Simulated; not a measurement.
# KTe2, PBE: a self-consistent calculation at fixed positions

Program: an electronic-structure code (development build), plane waves with its own PAW datasets. The cell is a crystal's, with a point defect. It was generated, and needn't be a real material.

## Input

Lengths are in Å, energies in eV and positions fractional. Keys for the starting density, mixing and convergence are left out.

```yaml
crystal:
  lattice:
    - [4.529058, 0.101009, -0.046843]
    - [-2.177053, 3.907412, -0.006132]
    - [-0.141182, -2.698975, 8.275084]
  atoms:
    - { symbol: K, position: [0.450121, 0.947205, 0.491587] }
    - { symbol: Te, position: [0.264437, 0.531606, 0.785857] }
    - { symbol: Te, position: [0.750766, 0.495138, 0.224194] }
kpoints:
  mp_grid: { grid: [5, 5, 2], shift: [0.5, 0.5, 0.0] }
magnetization:
  spin_polarized: false
scf:
  occupations: { method: fermi_dirac }
  lower_state_search: "off"
hamiltonian:
  pseudopotentials: { kind: paw }
  xc: pbe
basis:
  ecutwfc: 420
```

## Result

- Free energy: -15496.5812 eV per cell, -5165.5271 eV per atom (its zero depends on the PAW datasets)
- Energy extrapolated to zero smearing: -15496.4427 eV per cell
- Valence electrons: 41
- k-points at the start of the run: 26
- Spin: not polarised

Electrons near each atom are the smooth valence density's integral over a sphere (radii in Å: K 1.40, Te 1.40). The spheres may overlap, only waves up to 11 Å⁻¹ are summed, and the values aren't ionic charges.

| Atom | Electrons |
|---|---|
| K 1 | 7.85 |
| Te 2 | 13.86 |
| Te 3 | 13.89 |

Long-wave Fourier components of the smooth valence density, as its integral over the cell times exp(-iG·r), in electrons:

| h k l | d, Å | Re | Im |
|---|---|---|---|
| 0 0 1 | 8.254 | -2.34 | -0.62 |
| 0 0 2 | 4.127 | -15.3 | 2.03 |
| 1 0 0 | 3.938 | -6.79 | -1.85 |
| 0 1 -1 | 3.914 | -7.67 | -1.62 |
| 1 0 -1 | 3.838 | -16.3 | 1.92 |
| 1 -1 0 | 3.815 | -7.61 | 0.04 |
| 0 1 0 | 3.752 | -16.2 | 3.80 |
| 1 -1 1 | 3.670 | -15.8 | 0.10 |
| 0 1 -2 | 3.354 | 25.1 | 0.82 |
| 1 0 1 | 3.325 | 24.8 | 0.39 |
| 1 -1 -1 | 3.287 | 24.8 | 0.93 |
| 1 0 -2 | 3.152 | -11.6 | -1.19 |
| 0 1 1 | 3.069 | -10.4 | -1.27 |
| 1 -1 2 | 3.027 | -10.8 | -0.28 |

This state isn't known to be the ground state.
